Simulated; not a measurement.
# Hf10Sn6, PBE: a self-consistent calculation at fixed positions

Program: an electronic-structure code (development build), plane waves with its own PAW datasets. The cell is a slab in vacuum. It was generated, and needn't be a real material.

## Input

Lengths are in Å, energies in eV and positions fractional. Keys for the starting density, mixing and convergence are left out.

```yaml
crystal:
  lattice:
    - [10.178354, 0.0, 0.0]
    - [3.58302, 7.686897, 0.0]
    - [0.0, 0.0, 20.84834368]
  atoms:
    - { symbol: Hf, position: [0.625151, 0.159822, 0.5671807] }
    - { symbol: Hf, position: [0.036498, 0.513296, 0.57851741] }
    - { symbol: Hf, position: [0.853779, 0.57547, 0.46793433] }
    - { symbol: Hf, position: [0.450808, 0.300814, 0.44661966] }
    - { symbol: Sn, position: [0.14803, 0.53116, 0.45582578] }
    - { symbol: Sn, position: [0.586143, 0.458488, 0.48263144] }
    - { symbol: Sn, position: [0.772927, 0.821805, 0.57571105] }
    - { symbol: Sn, position: [0.340816, 0.186053, 0.56690047] }
    - { symbol: Sn, position: [0.878654, 0.23789, 0.56067525] }
    - { symbol: Sn, position: [0.675538, 0.927928, 0.46776539] }
    - { symbol: Hf, position: [0.135175, 0.146277, 0.47573767] }
    - { symbol: Hf, position: [0.779576, 0.25246, 0.40770625] }
    - { symbol: Hf, position: [0.986948, 0.92211, 0.52766038] }
    - { symbol: Hf, position: [0.303527, 0.608446, 0.59229375] }
    - { symbol: Hf, position: [0.293111, 0.733684, 0.41772585] }
    - { symbol: Hf, position: [0.472985, 0.869698, 0.51890585] }
kpoints:
  mp_grid: { grid: [2, 3, 1], shift: [0.5, 0.5, 0.0] }
magnetization:
  spin_polarized: false
scf:
  occupations: { method: fermi_dirac }
  lower_state_search: "off"
hamiltonian:
  pseudopotentials: { kind: paw }
  xc: pbe
efield:
  axis: 3
  dipole_correction: true
  amplitude: 0.09
basis:
  ecutwfc: 420
```

## Result

- Free energy: -193340.2550 eV per cell, -12083.7659 eV per atom (its zero depends on the PAW datasets)
- Energy extrapolated to zero smearing: -193339.8842 eV per cell
- Valence electrons: 344
- k-points at the start of the run: 3
- Spin: not polarised

Electrons near each atom are the smooth valence density's integral over a sphere (radii in Å: Hf 1.40, Sn 1.40). The spheres may overlap, only waves up to 11 Å⁻¹ are summed, and the values aren't ionic charges.

| Atom | Electrons |
|---|---|
| Hf 1 | 24.09 |
| Hf 2 | 23.92 |
| Hf 3 | 23.93 |
| Hf 4 | 24.09 |
| Sn 5 | 12.47 |
| Sn 6 | 12.70 |
| Sn 7 | 12.71 |
| Sn 8 | 12.48 |
| Sn 9 | 12.47 |
| Sn 10 | 12.75 |
| Hf 11 | 23.73 |
| Hf 12 | 23.81 |
| Hf 13 | 23.91 |
| Hf 14 | 23.61 |
| Hf 15 | 23.71 |
| Hf 16 | 23.97 |

Long-wave Fourier components of the smooth valence density, as its integral over the cell times exp(-iG·r), in electrons:

| h k l | d, Å | Re | Im |
|---|---|---|---|
| 0 0 1 | 20.848 | -316 | 8.98 |
| 0 0 2 | 10.424 | 240 | -14.3 |
| 1 0 0 | 9.225 | -0.51 | -0.54 |
| 1 0 1 | 8.436 | 4.04 | 5.22 |
| 1 0 -1 | 8.436 | -3.72 | -6.58 |
| 1 1 0 | 7.725 | 13.7 | 34.2 |
| 0 1 0 | 7.687 | -10.9 | -13.6 |
| 1 1 1 | 7.244 | -26.7 | -47.5 |
| 1 1 -1 | 7.244 | 10.7 | -9.21 |
| 0 1 1 | 7.212 | -2.46 | 14.9 |
| 0 1 -1 | 7.212 | 15.1 | 9.32 |
| 0 0 3 | 6.949 | -140 | 13.8 |
| 1 0 2 | 6.909 | -3.54 | -6.77 |
| 1 0 -2 | 6.909 | 5.12 | 14.4 |

This state isn't known to be the ground state.
